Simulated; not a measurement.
# Tm2Cs2Se6Zn2, r2SCAN: a self-consistent calculation at fixed positions

Program: an electronic-structure code (development build), plane waves with its own PAW datasets. The cell is strained, with displaced atoms. It was generated, and needn't be a real material.

## Input

Lengths are in Å, energies in eV and positions fractional. Keys for the starting density, mixing and convergence are left out.

```yaml
crystal:
  lattice:
    - [4.146976, 0.001161, 0.002125]
    - [2.07125, -7.995379, -0.003597]
    - [-0.0056, -0.00637, -10.925023]
  atoms:
    - { symbol: Tm, position: [0.986655, 0.000203, 0.995493] }
    - { symbol: Tm, position: [0.014232, 0.992229, 0.509725] }
    - { symbol: Cs, position: [0.783758, 0.513804, 0.746174] }
    - { symbol: Cs, position: [0.269831, 0.488438, 0.259337] }
    - { symbol: Se, position: [0.409895, 0.247356, 0.937272] }
    - { symbol: Se, position: [0.604194, 0.766244, 0.435014] }
    - { symbol: Se, position: [0.607977, 0.775395, 0.050259] }
    - { symbol: Se, position: [0.355537, 0.250085, 0.549983] }
    - { symbol: Se, position: [0.056825, 0.905839, 0.753778] }
    - { symbol: Se, position: [0.941402, 0.128121, 0.25274] }
    - { symbol: Zn, position: [0.45839, 0.079795, 0.763442] }
    - { symbol: Zn, position: [0.524684, 0.902875, 0.255367] }
kpoints:
  mp_grid: { grid: [5, 3, 2], shift: [0.0, 0.5, 0.0] }
magnetization:
  spin_polarized: false
scf:
  occupations: { method: methfessel_paxton, width: 0.013 }
  lower_state_search: standard
hamiltonian:
  pseudopotentials: { kind: paw }
  xc: r2scan
basis:
  ecutwfc: 500
```

## Result

- Free energy: -76752.9272 eV per cell, -6396.0773 eV per atom (its zero depends on the PAW datasets)
- Energy extrapolated to zero smearing: -76752.9273 eV per cell
- Valence electrons: 184
- k-points at the start of the run: 16
- Spin: not polarised

Electrons near each atom are the smooth valence density's integral over a sphere (radii in Å: Tm 1.40, Cs 1.40, Se 1.40, Zn 1.40). The spheres may overlap, only waves up to 11 Å⁻¹ are summed, and the values aren't ionic charges.

| Atom | Electrons |
|---|---|
| Tm 1 | 20.80 |
| Tm 2 | 20.75 |
| Cs 3 | 6.68 |
| Cs 4 | 6.68 |
| Se 5 | 15.10 |
| Se 6 | 15.19 |
| Se 7 | 15.09 |
| Se 8 | 15.00 |
| Se 9 | 15.22 |
| Se 10 | 15.00 |
| Zn 11 | 11.33 |
| Zn 12 | 11.31 |

Long-wave Fourier components of the smooth valence density, as its integral over the cell times exp(-iG·r), in electrons:

| h k l | d, Å | Re | Im |
|---|---|---|---|
| 0 0 1 | 10.925 | 0.12 | 1.68 |
| 0 1 0 | 7.996 | 74.1 | -0.67 |
| 0 1 1 | 6.456 | 14.4 | 2.70 |
| 0 1 -1 | 6.449 | -9.73 | -3.65 |
| 0 0 2 | 5.463 | 20.9 | 6.45 |
| 0 1 2 | 4.513 | 13.9 | 2.75 |
| 0 1 -2 | 4.508 | 13.3 | 0.39 |
| 1 0 0 | 4.015 | 2.74 | -2.17 |
| 1 1 0 | 4.014 | 5.55 | -2.72 |
| 0 2 0 | 3.998 | 7.58 | 7.71 |
| 1 0 -1 | 3.770 | -18.1 | 2.57 |
| 1 1 -1 | 3.768 | 20.2 | 4.34 |
| 1 0 1 | 3.767 | 12.3 | 10.2 |
| 1 1 1 | 3.767 | -16.9 | 6.08 |

This state isn't known to be the ground state.
